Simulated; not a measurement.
# S8Er4Ni2, PBE: a self-consistent calculation at fixed positions

Program: an electronic-structure code (development build), plane waves with its own PAW datasets. The cell is a known structure type with other elements put in, then strained and with its atoms displaced. It was generated, and needn't be a real material.

## Input

Lengths are in Å, energies in eV and positions fractional. Keys for the starting density, mixing and convergence are left out.

```yaml
crystal:
  lattice:
    - [-0.003571, 5.392806, 5.233846]
    - [5.363004, 0.020797, 5.209478]
    - [5.370902, 5.376337, 0.012898]
  atoms:
    - { symbol: S, position: [0.25811, 0.265614, 0.248702] }
    - { symbol: S, position: [0.270988, 0.755974, 0.740438] }
    - { symbol: S, position: [0.270872, 0.239481, 0.735271] }
    - { symbol: S, position: [0.756856, 0.278023, 0.71776] }
    - { symbol: S, position: [0.730444, 0.238552, 0.261539] }
    - { symbol: S, position: [0.756267, 0.718095, 0.773014] }
    - { symbol: S, position: [0.271445, 0.719328, 0.260295] }
    - { symbol: S, position: [0.736423, 0.74774, 0.260911] }
    - { symbol: Er, position: [0.515295, 0.466176, 0.481083] }
    - { symbol: Er, position: [0.983223, 0.510932, 0.481139] }
    - { symbol: Er, position: [0.497718, 0.514294, 0.020063] }
    - { symbol: Er, position: [0.493166, 0.996896, 0.510844] }
    - { symbol: Ni, position: [0.114519, 0.116303, 0.120512] }
    - { symbol: Ni, position: [0.863705, 0.86776, 0.87469] }
kpoints:
  mp_grid: { grid: [3, 3, 3], shift: [0.0, 0.0, 0.0] }
magnetization:
  spin_polarized: false
scf:
  occupations: { method: fermi_dirac }
  lower_state_search: "off"
hamiltonian:
  pseudopotentials: { kind: paw }
  xc: pbe
basis:
  ecutwfc: 420
```

## Result

- Free energy: -67254.3622 eV per cell, -4803.8830 eV per atom (its zero depends on the PAW datasets)
- Energy extrapolated to zero smearing: -67253.3281 eV per cell
- Valence electrons: 172
- k-points at the start of the run: 14
- Spin: not polarised

Electrons near each atom are the smooth valence density's integral over a sphere (radii in Å: S 1.32, Er 1.40, Ni 1.38). The spheres may overlap, only waves up to 11 Å⁻¹ are summed, and the values aren't ionic charges.

| Atom | Electrons |
|---|---|
| S 1 | 5.38 |
| S 2 | 5.35 |
| S 3 | 5.44 |
| S 4 | 5.42 |
| S 5 | 5.56 |
| S 6 | 5.48 |
| S 7 | 5.54 |
| S 8 | 5.43 |
| Er 9 | 20.32 |
| Er 10 | 20.25 |
| Er 11 | 20.33 |
| Er 12 | 20.27 |
| Ni 13 | 17.21 |
| Ni 14 | 17.32 |

Long-wave Fourier components of the smooth valence density, as its integral over the cell times exp(-iG·r), in electrons:

| h k l | d, Å | Re | Im |
|---|---|---|---|
| 1 0 0 | 6.158 | -18.4 | 4.42 |
| 1 1 1 | 6.152 | 17.8 | -8.61 |
| 0 0 1 | 6.132 | -16.9 | -5.51 |
| 0 1 0 | 6.120 | -17.3 | 0.43 |
| 1 0 1 | 5.374 | 1.14 | -1.02 |
| 0 1 1 | 5.369 | -0.09 | 13.4 |
| 1 1 0 | 5.215 | -0.18 | -1.93 |
| 1 1 2 | 3.800 | -30.6 | -8.35 |
| 1 -1 0 | 3.797 | 29.1 | -6.35 |
| 2 1 1 | 3.756 | -29.6 | 3.02 |
| 1 0 -1 | 3.745 | 29.3 | -2.97 |
| 1 2 1 | 3.737 | -30.0 | 4.50 |
| 0 1 -1 | 3.729 | 29.2 | -1.31 |
| 2 1 2 | 3.238 | -45.9 | -9.73 |

This state isn't known to be the ground state.
